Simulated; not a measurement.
# Mn2Al2In2, a composed functional: a self-consistent calculation at fixed positions

Program: an electronic-structure code (development build), plane waves with its own PAW datasets. The cell is a known structure type with other elements put in, then strained and with its atoms displaced. It was generated, and needn't be a real material.

## Input

Lengths are in Å, energies in eV and positions fractional. Keys for the starting density, mixing and convergence are left out.

```yaml
crystal:
  lattice:
    - [4.032512, 0.001859, 0.00111]
    - [0.001859, 4.037996, 0.000151]
    - [0.001683, 0.000229, 6.111834]
  atoms:
    - { symbol: Mn, position: [0.989486, 0.000524, 0.003352] }
    - { symbol: Mn, position: [0.517132, 0.529459, 0.004388] }
    - { symbol: Al, position: [0.50741, 0.989224, 0.731074] }
    - { symbol: Al, position: [0.991782, 0.446784, 0.272908] }
    - { symbol: In, position: [0.464503, 0.988969, 0.279661] }
    - { symbol: In, position: [0.999633, 0.502323, 0.737385] }
kpoints:
  mp_grid: { grid: [5, 5, 3], shift: [0.0, 0.0, 0.0] }
magnetization:
  spin_polarized: false
scf:
  occupations: { method: cold, width: 0.0469 }
  lower_state_search: "off"
hamiltonian:
  pseudopotentials: { kind: paw }
  xc: { exchange: r2scan, correlation: pbe }
basis:
  ecutwfc: 500
```

## Result

- Free energy: -20107.9499 eV per cell, -3351.3250 eV per atom (its zero depends on the PAW datasets)
- Energy extrapolated to zero smearing: -20107.9504 eV per cell
- Valence electrons: 62
- k-points at the start of the run: 38
- Spin: not polarised

Electrons near each atom are the smooth valence density's integral over a sphere (radii in Å: Mn 1.40, Al 1.40, In 1.40). The spheres may overlap, only waves up to 11 Å⁻¹ are summed, and the values aren't ionic charges.

| Atom | Electrons |
|---|---|
| Mn 1 | 14.81 |
| Mn 2 | 14.80 |
| Al 3 | 2.25 |
| Al 4 | 2.27 |
| In 5 | 11.78 |
| In 6 | 11.78 |

Long-wave Fourier components of the smooth valence density, as its integral over the cell times exp(-iG·r), in electrons:

| h k l | d, Å | Re | Im |
|---|---|---|---|
| 0 0 1 | 6.112 | 23.8 | -0.50 |
| 0 1 0 | 4.038 | 0.26 | 2.66 |
| 1 0 0 | 4.032 | 0.27 | 0.18 |
| 0 1 1 | 3.369 | -0.51 | -13.0 |
| 0 1 -1 | 3.369 | -0.85 | 16.8 |
| 1 0 1 | 3.367 | -0.90 | 17.1 |
| 1 0 -1 | 3.365 | 2.66 | -12.5 |
| 0 0 2 | 3.056 | 5.35 | 0.58 |
| 1 1 0 | 2.855 | 4.84 | -4.51 |
| 1 -1 0 | 2.852 | 5.02 | 0.45 |
| 1 1 1 | 2.587 | 18.0 | -2.65 |
| 1 1 -1 | 2.586 | 22.1 | -0.99 |
| 1 -1 1 | 2.585 | 19.6 | 0.95 |
| 1 -1 -1 | 2.584 | 21.2 | 2.23 |

This state isn't known to be the ground state.
